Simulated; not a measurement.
# Li15F16, PBE: a self-consistent calculation at fixed positions

Program: an electronic-structure code (development build), plane waves with its own PAW datasets. The cell is a crystal's, with a point defect. It was generated, and needn't be a real material.

## Input

Lengths are in Å, energies in eV and positions fractional. Keys for the starting density, mixing and convergence are left out.

```yaml
crystal:
  lattice:
    - [-4.02839934, 4.02839934, 4.02839934]
    - [4.02839934, -4.02839934, 4.02839934]
    - [4.02839934, 4.02839934, -4.02839934]
  atoms:
    - { symbol: Li, position: [0.0, 0.25, 0.75] }
    - { symbol: Li, position: [0.0, 0.5, 0.5] }
    - { symbol: Li, position: [0.0, 0.75, 0.25] }
    - { symbol: Li, position: [0.25, 0.0, 0.75] }
    - { symbol: Li, position: [0.25, 0.25, 0.5] }
    - { symbol: Li, position: [0.25, 0.5, 0.25] }
    - { symbol: Li, position: [0.25, 0.75, 0.0] }
    - { symbol: Li, position: [0.5, 0.0, 0.5] }
    - { symbol: Li, position: [0.5, 0.25, 0.25] }
    - { symbol: Li, position: [0.5, 0.5, 0.0] }
    - { symbol: Li, position: [0.5, 0.75, 0.75] }
    - { symbol: Li, position: [0.75, 0.0, 0.25] }
    - { symbol: Li, position: [0.75, 0.25, 0.0] }
    - { symbol: Li, position: [0.75, 0.5, 0.75] }
    - { symbol: Li, position: [0.75, 0.75, 0.5] }
    - { symbol: F, position: [0.5, 0.5, 0.5] }
    - { symbol: F, position: [0.5, 0.75, 0.25] }
    - { symbol: F, position: [0.5, 0.0, 0.0] }
    - { symbol: F, position: [0.5, 0.25, 0.75] }
    - { symbol: F, position: [0.75, 0.5, 0.25] }
    - { symbol: F, position: [0.75, 0.75, 0.0], spin: 0.1667 }
    - { symbol: F, position: [0.75, 0.0, 0.75], spin: 0.1667 }
    - { symbol: F, position: [0.75, 0.25, 0.5] }
    - { symbol: F, position: [0.0, 0.5, 0.0] }
    - { symbol: F, position: [0.0, 0.75, 0.75], spin: 0.1667 }
    - { symbol: F, position: [0.0, 0.0, 0.5] }
    - { symbol: F, position: [0.0, 0.25, 0.25], spin: 0.1667 }
    - { symbol: F, position: [0.25, 0.5, 0.75] }
    - { symbol: F, position: [0.25, 0.75, 0.5] }
    - { symbol: F, position: [0.25, 0.0, 0.25], spin: 0.1667 }
    - { symbol: F, position: [0.25, 0.25, 0.0], spin: 0.1667 }
kpoints:
  mp_grid: { grid: [3, 3, 3], shift: [0.5, 0.5, 0.5] }
magnetization:
  spin_polarized: true
scf:
  occupations: { method: fermi_dirac, width: 0.0871 }
hamiltonian:
  pseudopotentials: { kind: paw }
  xc: pbe
basis:
  ecutwfc: 420
```

## Result

- Free energy: -16047.2578 eV per cell, -517.6535 eV per atom (its zero depends on the PAW datasets)
- Energy extrapolated to zero smearing: -16047.1255 eV per cell
- Valence electrons: 157
- k-points at the start of the run: 4
- Spin: collinear
- Total spin moment of the cell: about 0.5 μB

Electrons near each atom are the smooth valence density's integral over a sphere (radii in Å: Li 1.40, F 0.96). The spheres may overlap, only waves up to 11 Å⁻¹ are summed, and the values aren't ionic charges. The spin moments are the program's own, from other spheres that don't overlap.

| Atom | Electrons | Spin moment, μB |
|---|---|---|
| Li 1 | 3.60 | 0.00 |
| Li 2 | 3.62 | 0.00 |
| Li 3 | 3.60 | 0.00 |
| Li 4 | 3.60 | 0.00 |
| Li 5 | 3.60 | 0.00 |
| Li 6 | 3.60 | 0.00 |
| Li 7 | 3.60 | 0.00 |
| Li 8 | 3.62 | 0.00 |
| Li 9 | 3.60 | 0.00 |
| Li 10 | 3.62 | 0.00 |
| Li 11 | 3.60 | 0.00 |
| Li 12 | 3.60 | 0.00 |
| Li 13 | 3.60 | 0.00 |
| Li 14 | 3.60 | 0.00 |
| Li 15 | 3.60 | 0.00 |
| F 16 | 6.75 | 0.01 |
| F 17 | 6.75 | 0.01 |
| F 18 | 6.75 | 0.01 |
| F 19 | 6.75 | 0.01 |
| F 20 | 6.75 | 0.01 |
| F 21 | 6.69 | 0.07 |
| F 22 | 6.69 | 0.07 |
| F 23 | 6.75 | 0.01 |
| F 24 | 6.75 | 0.01 |
| F 25 | 6.69 | 0.07 |
| F 26 | 6.75 | 0.01 |
| F 27 | 6.69 | 0.07 |
| F 28 | 6.75 | 0.01 |
| F 29 | 6.75 | 0.01 |
| F 30 | 6.69 | 0.07 |
| F 31 | 6.69 | 0.07 |

Long-wave Fourier components of the smooth valence density, as the integral over the cell of the density times exp(-iG·r), in electrons:

| h k l | d, Å | Re | Im |
|---|---|---|---|
| 0 0 1 | 5.697 | -2.39 | 0.00 |
| 0 1 0 | 5.697 | -2.39 | 0.00 |
| 0 1 -1 | 5.697 | -2.39 | 0.00 |
| 1 0 0 | 5.697 | -2.39 | 0.00 |
| 1 0 -1 | 5.697 | -2.39 | 0.00 |
| 1 -1 0 | 5.697 | -2.39 | 0.00 |
| 1 1 -1 | 4.028 | -2.13 | 0.00 |
| 1 -1 1 | 4.028 | -2.13 | 0.00 |
| 1 -1 -1 | 4.028 | -2.13 | 0.00 |
| 0 1 1 | 3.289 | -1.91 | 0.00 |
| 0 1 -2 | 3.289 | -1.91 | 0.00 |
| 0 2 -1 | 3.289 | -1.91 | 0.00 |
| 1 0 1 | 3.289 | -1.91 | 0.00 |
| 1 0 -2 | 3.289 | -1.91 | 0.00 |

This state isn't known to be the ground state.
